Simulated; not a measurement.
# LuSb3, r2SCAN: a self-consistent calculation at fixed positions

Program: an electronic-structure code (development build), plane waves with its own PAW datasets. The cell is a known structure type with other elements put in, then strained and with its atoms displaced. It was generated, and needn't be a real material.

## Input

Lengths are in Å, energies in eV and positions fractional. Keys for the starting density, mixing and convergence are left out.

```yaml
crystal:
  lattice:
    - [4.764852, -0.01194, 0.005706]
    - [-0.01194, 4.719332, 0.004592]
    - [0.005706, 0.004592, 4.765965]
  atoms:
    - { symbol: Lu, position: [0.986256, 0.023113, 0.972394] }
    - { symbol: Sb, position: [0.963065, 0.523055, 0.496256] }
    - { symbol: Sb, position: [0.46637, 0.017896, 0.424977] }
    - { symbol: Sb, position: [0.484615, 0.520657, 0.923225] }
kpoints:
  mp_grid: { grid: [4, 4, 4], shift: [0.0, 0.5, 0.0] }
magnetization:
  spin_polarized: false
scf:
  occupations: { method: fermi_dirac, width: 0.0669 }
  lower_state_search: "off"
hamiltonian:
  pseudopotentials: { kind: paw }
  xc: r2scan
basis:
  ecutwfc: 500
```

## Result

- Free energy: -34241.9407 eV per cell, -8560.4852 eV per atom (its zero depends on the PAW datasets)
- Energy extrapolated to zero smearing: -34241.9285 eV per cell
- Valence electrons: 70
- k-points at the start of the run: 32
- Spin: not polarised

Electrons near each atom are the smooth valence density's integral over a sphere (radii in Å: Lu 1.40, Sb 1.40). The spheres may overlap, only waves up to 11 Å⁻¹ are summed, and the values aren't ionic charges.

| Atom | Electrons |
|---|---|
| Lu 1 | 22.72 |
| Sb 2 | 13.07 |
| Sb 3 | 13.07 |
| Sb 4 | 13.06 |

Long-wave Fourier components of the smooth valence density, as its integral over the cell times exp(-iG·r), in electrons:

| h k l | d, Å | Re | Im |
|---|---|---|---|
| 0 0 1 | 4.766 | 8.70 | 3.42 |
| 1 0 0 | 4.765 | 9.01 | 0.89 |
| 0 1 0 | 4.719 | 9.03 | -1.12 |
| 1 0 1 | 3.374 | 7.56 | 3.01 |
| 1 0 -1 | 3.366 | 8.96 | -2.45 |
| 1 -1 0 | 3.361 | 8.88 | -0.33 |
| 0 1 1 | 3.357 | 9.55 | -7.43 |
| 0 1 -1 | 3.350 | 10.7 | 3.62 |
| 1 1 0 | 3.345 | 8.45 | -3.19 |
| 1 -1 1 | 2.747 | 34.4 | 20.7 |
| 1 -1 -1 | 2.747 | 39.9 | 0.50 |
| 1 1 1 | 2.742 | 38.5 | 10.7 |
| 1 1 -1 | 2.734 | 38.6 | -10.2 |
| 0 0 2 | 2.383 | 29.1 | 16.9 |

This state isn't known to be the ground state.
